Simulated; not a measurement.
# TiCa2N2, a composed functional: a self-consistent calculation at fixed positions

Program: an electronic-structure code (development build), plane waves with its own PAW datasets. The cell is a known structure type with other elements put in, at an estimated volume. It was generated, and needn't be a real material.

## Input

Lengths are in Å, energies in eV and positions fractional. Keys for the starting density, mixing and convergence are left out.

```yaml
crystal:
  lattice:
    - [0.0, 3.535537, 0.0]
    - [3.535537, 0.0, 0.0]
    - [1.767769, 1.767769, -6.244438]
  atoms:
    - { symbol: Ti, position: [0.0, 0.0, 0.0], spin: 1.0 }
    - { symbol: Ca, position: [0.336, 0.336, 0.328] }
    - { symbol: Ca, position: [0.664, 0.664, 0.672] }
    - { symbol: "N", position: [0.1455, 0.1455, 0.709] }
    - { symbol: "N", position: [0.8545, 0.8545, 0.291] }
kpoints:
  mp_grid: { grid: [3, 3, 2], shift: [0, 0, 0] }
magnetization:
  spin_polarized: true
scf:
  occupations: { method: fermi_dirac }
hamiltonian:
  pseudopotentials: { kind: paw }
  xc:
    exchange: pbe
    correlation: pbe
    exx: { coeff: 0.345, omega: 0.182 }
basis:
  ecutwfc: 420
```

## Result

The hybrid ran on the mesh above. Its free energy and density were then corrected to a 5×5×3 mesh, by adding the change that a PBE run showed between the two meshes.

- Free energy: -6906.5103 eV per cell, -1381.3021 eV per atom (its zero depends on the PAW datasets)
- Valence electrons: 42
- k-points at the start of the run: 8
- Spin: collinear, with every site's spin moment under 0.01 μB

Electrons near each atom are the smooth valence density's integral over a sphere (radii in Å: Ti 1.40, Ca 1.40, N 1.02). The spheres may overlap, only waves up to 11 Å⁻¹ are summed, and the values aren't ionic charges.

| Atom | Electrons |
|---|---|
| Ti 1 | 11.60 |
| Ca 2 | 8.63 |
| Ca 3 | 8.63 |
| N 4 | 4.98 |
| N 5 | 4.98 |

Long-wave Fourier components of the smooth valence density, as its integral over the cell times exp(-iG·r), in electrons:

| h k l | d, Å | Re | Im |
|---|---|---|---|
| 0 0 1 | 6.244 | 0.04 | 0.00 |
| 0 1 0 | 3.402 | 6.19 | 0.00 |
| 0 1 1 | 3.402 | 6.19 | 0.00 |
| 1 0 0 | 3.402 | 6.19 | 0.00 |
| 1 0 1 | 3.402 | 6.19 | 0.00 |
| 0 0 2 | 3.122 | -5.71 | 0.00 |
| 0 1 2 | 2.695 | 10.8 | 0.00 |
| 0 1 -1 | 2.695 | 10.8 | 0.00 |
| 1 0 2 | 2.695 | 10.8 | 0.00 |
| 1 0 -1 | 2.695 | 10.8 | 0.00 |
| 1 1 1 | 2.500 | 21.7 | 0.00 |
| 1 -1 0 | 2.500 | 21.7 | 0.00 |
| 1 1 0 | 2.321 | 0.22 | 0.00 |
| 1 1 2 | 2.321 | 0.22 | 0.00 |

This state isn't known to be the ground state.
